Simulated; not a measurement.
# Pt4Si4Yb2, PBE +U: a self-consistent calculation at fixed positions

Program: an electronic-structure code (development build), plane waves with its own PAW datasets. The cell matches entry 1538211 of the Crystallography Open Database, at 1.043 times its volume per atom.

## Input

Lengths are in Å, energies in eV and positions fractional. Keys for the starting density, mixing and convergence are left out.

```yaml
crystal:
  lattice:
    - [0.0, 0.0, 10.04803057]
    - [4.17989392, 0.0, 0.0]
    - [0.0, 4.17989392, 0.0]
  atoms:
    - { symbol: Pt, position: [0.25, 0.0, 0.5] }
    - { symbol: Pt, position: [0.75, 0.5, 0.0] }
    - { symbol: Pt, position: [0.25, 0.5, 0.0] }
    - { symbol: Pt, position: [0.75, 0.0, 0.5] }
    - { symbol: Si, position: [0.375, 0.0, 0.0] }
    - { symbol: Si, position: [0.875, 0.5, 0.5] }
    - { symbol: Si, position: [0.125, 0.5, 0.5] }
    - { symbol: Si, position: [0.625, 0.0, 0.0] }
    - { symbol: Yb, position: [0.0, 0.0, 0.0] }
    - { symbol: Yb, position: [0.5, 0.5, 0.5] }
kpoints:
  mp_grid: { grid: [2, 4, 4], shift: [0.0, 0.5, 0.5] }
magnetization:
  spin_polarized: true
scf:
  occupations: { method: fermi_dirac }
hamiltonian:
  pseudopotentials: { kind: paw }
  xc: pbe
  hubbard:
    projectors: all-electron-ortho-atomic
    sites: [{ species: Yb, l: f, u_eff: 7.19 }]
basis:
  ecutwfc: 420
```

## Result

- Free energy: -80233.6594 eV per cell, -8023.3659 eV per atom (its zero depends on the PAW datasets)
- Energy extrapolated to zero smearing: -80233.5791 eV per cell
- Valence electrons: 136
- k-points at the start of the run: 6
- Spin: collinear, with every site's spin moment under 0.01 μB

Electrons near each atom are the smooth valence density's integral over a sphere (radii in Å: Pt 1.40, Si 1.40, Yb 1.40). The spheres may overlap, only waves up to 11 Å⁻¹ are summed, and the values aren't ionic charges.

| Atom | Electrons |
|---|---|
| Pt 1 | 17.24 |
| Pt 2 | 17.24 |
| Pt 3 | 17.24 |
| Pt 4 | 17.24 |
| Si 5 | 3.77 |
| Si 6 | 3.77 |
| Si 7 | 3.77 |
| Si 8 | 3.77 |
| Yb 9 | 22.15 |
| Yb 10 | 22.15 |

Long-wave Fourier components of the smooth valence density, as its integral over the cell times exp(-iG·r), in electrons:

| h k l | d, Å | Re | Im |
|---|---|---|---|
| 2 0 0 | 5.024 | -18.4 | 0.00 |
| 1 0 1 | 3.859 | 32.3 | 0.00 |
| 1 0 -1 | 3.859 | 32.3 | 0.00 |
| 1 1 0 | 3.859 | 32.3 | 0.00 |
| 1 -1 0 | 3.859 | 32.3 | 0.00 |
| 0 1 1 | 2.956 | -6.05 | 0.00 |
| 0 1 -1 | 2.956 | -6.05 | 0.00 |
| 3 0 1 | 2.614 | 32.1 | 0.00 |
| 3 0 -1 | 2.614 | 32.1 | 0.00 |
| 3 1 0 | 2.614 | 32.1 | 0.00 |
| 3 -1 0 | 2.614 | 32.1 | 0.00 |
| 2 1 1 | 2.547 | 66.1 | 0.00 |
| 2 1 -1 | 2.547 | 66.1 | 0.00 |
| 2 -1 1 | 2.547 | 66.1 | 0.00 |

This state isn't known to be the ground state.
